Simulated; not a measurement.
# O4Cu2Ag2, PBE: a self-consistent calculation at fixed positions

Program: an electronic-structure code (development build), plane waves with its own PAW datasets. The cell matches entry 1509290 of the Crystallography Open Database, at 1.006 times its volume per atom.

## Input

Lengths are in Å, energies in eV and positions fractional. Keys for the starting density, mixing and convergence are left out.

```yaml
crystal:
  lattice:
    - [5.8783725, 0.0, 0.0]
    - [0.0, 2.81226263, 0.0]
    - [-1.89267019, 0.0, 5.7885689]
  atoms:
    - { symbol: O, position: [0.2969, 0.504, 0.3561] }
    - { symbol: O, position: [0.7031, 0.004, 0.1439] }
    - { symbol: O, position: [0.7031, 0.496, 0.6439] }
    - { symbol: O, position: [0.2969, 0.996, 0.8561] }
    - { symbol: Cu, position: [0.5, 0.0, 0.5], spin: 1, spin_axis: [0.65282, -0.3901, 0.64934] }
    - { symbol: Cu, position: [0.5, 0.5, 0.0], spin: 1, spin_axis: [-0.10184, -0.99304, -0.05914] }
    - { symbol: Ag, position: [0.0, 0.0, 0.0] }
    - { symbol: Ag, position: [0.0, 0.5, 0.5] }
kpoints:
  mp_grid: { grid: [3, 6, 3], shift: [0.5, 0.5, 0.5] }
magnetization:
  noncollinear: true
  spin_orbit: false
scf:
  occupations: { method: fermi_dirac }
hamiltonian:
  pseudopotentials: { kind: paw }
  xc: pbe
basis:
  ecutwfc: 420
```

## Result

- Free energy: -30693.9799 eV per cell, -3836.7475 eV per atom (its zero depends on the PAW datasets)
- Energy extrapolated to zero smearing: -30693.9343 eV per cell
- Valence electrons: 100
- k-points at the start of the run: 15
- Spin: spinor wavefunctions, with every site's spin moment under 0.01 μB

Electrons near each atom are the smooth valence density's integral over a sphere (radii in Å: O 0.95, Cu 1.40, Ag 1.40). The spheres may overlap, only waves up to 11 Å⁻¹ are summed, and the values aren't ionic charges.

| Atom | Electrons |
|---|---|
| O 1 | 5.59 |
| O 2 | 5.59 |
| O 3 | 5.59 |
| O 4 | 5.59 |
| Cu 5 | 19.49 |
| Cu 6 | 19.49 |
| Ag 7 | 17.98 |
| Ag 8 | 17.98 |

Long-wave Fourier components of the smooth valence density, as its integral over the cell times exp(-iG·r), in electrons:

| h k l | d, Å | Re | Im |
|---|---|---|---|
| 1 0 0 | 5.587 | -7.72 | 0.00 |
| 1 0 -2 | 2.975 | -18.6 | 0.00 |
| 0 0 2 | 2.894 | 48.8 | 0.00 |
| 2 0 0 | 2.794 | 37.8 | 0.00 |
| 0 1 1 | 2.530 | 4.95 | 0.00 |
| 0 1 -1 | 2.530 | 4.95 | 0.00 |
| 1 1 0 | 2.512 | 0.37 | 0.00 |
| 1 -1 0 | 2.512 | -0.37 | 0.00 |
| 1 1 -1 | 2.432 | 33.1 | 0.00 |
| 1 -1 -1 | 2.432 | 33.1 | 0.00 |
| 2 0 -2 | 2.421 | 57.9 | 0.00 |
| 1 0 2 | 2.295 | 8.91 | 0.00 |
| 1 1 1 | 2.195 | 51.0 | 0.00 |
| 1 -1 1 | 2.195 | 51.0 | 0.00 |

This state isn't known to be the ground state.
